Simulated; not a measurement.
# Nb2CuBa3O9, PBEsol: a self-consistent calculation at fixed positions

Program: an electronic-structure code (development build), plane waves with its own PAW datasets. The cell is a known structure type with other elements put in, at an estimated volume. It was generated, and needn't be a real material.

## Input

Lengths are in Å, energies in eV and positions fractional. Keys for the starting density, mixing and convergence are left out.

```yaml
crystal:
  lattice:
    - [2.89320244, 5.01116127, 0.0]
    - [-2.89319248, 5.01116127, 0.0]
    - [0.0, 0.0, 7.11160957]
  atoms:
    - { symbol: Nb, position: [0.3333, 0.3334, 0.174] }
    - { symbol: Nb, position: [0.6667, 0.6666, 0.826] }
    - { symbol: Cu, position: [0.0, 0.0, 0.5] }
    - { symbol: Ba, position: [0.0, 0.0, 0.0] }
    - { symbol: Ba, position: [0.3333, 0.3334, 0.6659] }
    - { symbol: Ba, position: [0.6667, 0.6666, 0.3341] }
    - { symbol: O, position: [0.5, 0.5, 0.0] }
    - { symbol: O, position: [0.0, 0.5, 0.0] }
    - { symbol: O, position: [0.5, 0.0, 0.0] }
    - { symbol: O, position: [0.1732, 0.1732, 0.3216] }
    - { symbol: O, position: [0.6536, 0.1732, 0.3216] }
    - { symbol: O, position: [0.1732, 0.6536, 0.3216] }
    - { symbol: O, position: [0.3464, 0.8268, 0.6784] }
    - { symbol: O, position: [0.8268, 0.8268, 0.6784] }
    - { symbol: O, position: [0.8268, 0.3464, 0.6784] }
kpoints:
  mp_grid: { grid: [4, 4, 3], shift: [0.0, 0.0, 0.5] }
magnetization:
  spin_polarized: false
scf:
  occupations: { method: fermi_dirac }
  lower_state_search: "off"
hamiltonian:
  pseudopotentials: { kind: paw }
  xc: pbesol
basis:
  ecutwfc: 420
```

## Result

- Free energy: -38232.0823 eV per cell, -2548.8055 eV per atom (its zero depends on the PAW datasets)
- Energy extrapolated to zero smearing: -38231.9853 eV per cell
- Valence electrons: 129
- k-points at the start of the run: 17
- Spin: not polarised

Electrons near each atom are the smooth valence density's integral over a sphere (radii in Å: Nb 1.40, Cu 1.40, Ba 1.40, O 0.95). The spheres may overlap, only waves up to 11 Å⁻¹ are summed, and the values aren't ionic charges.

| Atom | Electrons |
|---|---|
| Nb 1 | 12.18 |
| Nb 2 | 12.18 |
| Cu 3 | 18.47 |
| Ba 4 | 7.38 |
| Ba 5 | 7.38 |
| Ba 6 | 7.38 |
| O 7 | 5.70 |
| O 8 | 5.70 |
| O 9 | 5.70 |
| O 10 | 5.68 |
| O 11 | 5.68 |
| O 12 | 5.68 |
| O 13 | 5.68 |
| O 14 | 5.68 |
| O 15 | 5.68 |

Long-wave Fourier components of the smooth valence density, as its integral over the cell times exp(-iG·r), in electrons:

| h k l | d, Å | Re | Im |
|---|---|---|---|
| 0 0 1 | 7.112 | -5.41 | 0.00 |
| 1 0 0 | 5.011 | 5.62 | 0.00 |
| 1 1 0 | 5.011 | 5.62 | 0.00 |
| 0 1 0 | 5.011 | 5.60 | 0.00 |
| 1 0 1 | 4.096 | -33.1 | 0.00 |
| 1 0 -1 | 4.096 | -4.60 | 0.00 |
| 1 1 1 | 4.096 | -4.60 | 0.00 |
| 1 1 -1 | 4.096 | -33.1 | 0.00 |
| 0 1 1 | 4.096 | -33.1 | 0.00 |
| 0 1 -1 | 4.096 | -4.60 | 0.00 |
| 0 0 2 | 3.556 | 2.83 | 0.00 |
| 1 0 2 | 2.900 | 9.08 | 0.00 |
| 1 0 -2 | 2.900 | 23.7 | 0.00 |
| 1 1 2 | 2.900 | 23.7 | 0.00 |

This state isn't known to be the ground state.
